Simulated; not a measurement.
# PbTe3, a composed functional: a self-consistent calculation at fixed positions

Program: an electronic-structure code (development build), plane waves with its own PAW datasets. The cell is a known structure type with other elements put in, at an estimated volume. It was generated, and needn't be a real material.

## Input

Lengths are in Å, energies in eV and positions fractional. Keys for the starting density, mixing and convergence are left out.

```yaml
crystal:
  lattice:
    - [6.239693, 0.0, 0.0]
    - [0.0, 6.239693, 0.0]
    - [0.0, 0.0, 6.239693]
  atoms:
    - { symbol: Pb, position: [0.0, 0.0, 0.0] }
    - { symbol: Te, position: [0.5, 0.0, 0.5] }
    - { symbol: Te, position: [0.0, 0.5, 0.5] }
    - { symbol: Te, position: [0.5, 0.5, 0.0] }
kpoints:
  mp_grid: { grid: [3, 3, 3], shift: [0.5, 0.5, 0.5] }
magnetization:
  spin_polarized: false
scf:
  occupations: { method: fermi_dirac }
  lower_state_search: "off"
hamiltonian:
  pseudopotentials: { kind: paw }
  xc: { exchange: { rpw86: 0.54, pbe: 0.46 }, correlation: lyp }
basis:
  ecutwfc: 420
```

## Result

- Free energy: -32944.4709 eV per cell, -8236.1177 eV per atom (its zero depends on the PAW datasets)
- Energy extrapolated to zero smearing: -32944.3265 eV per cell
- Valence electrons: 62
- k-points at the start of the run: 4
- Spin: not polarised

Electrons near each atom are the smooth valence density's integral over a sphere (radii in Å: Pb 1.40, Te 1.40). The spheres may overlap, only waves up to 11 Å⁻¹ are summed, and the values aren't ionic charges.

| Atom | Electrons |
|---|---|
| Pb 1 | 11.64 |
| Te 2 | 13.81 |
| Te 3 | 13.81 |
| Te 4 | 13.81 |

Long-wave Fourier components of the smooth valence density, as its integral over the cell times exp(-iG·r), in electrons:

| h k l | d, Å | Re | Im |
|---|---|---|---|
| 0 0 1 | 6.240 | -2.36 | 0.00 |
| 0 1 0 | 6.240 | -2.36 | 0.00 |
| 1 0 0 | 6.240 | -2.36 | 0.00 |
| 0 1 1 | 4.412 | -2.31 | 0.00 |
| 0 1 -1 | 4.412 | -2.31 | 0.00 |
| 1 0 1 | 4.412 | -2.31 | 0.00 |
| 1 0 -1 | 4.412 | -2.31 | 0.00 |
| 1 1 0 | 4.412 | -2.31 | 0.00 |
| 1 -1 0 | 4.412 | -2.31 | 0.00 |
| 1 1 1 | 3.603 | 40.8 | 0.00 |
| 1 1 -1 | 3.603 | 40.8 | 0.00 |
| 1 -1 1 | 3.603 | 40.8 | 0.00 |
| 1 -1 -1 | 3.603 | 40.8 | 0.00 |
| 0 0 2 | 3.120 | 36.5 | 0.00 |

This state isn't known to be the ground state.
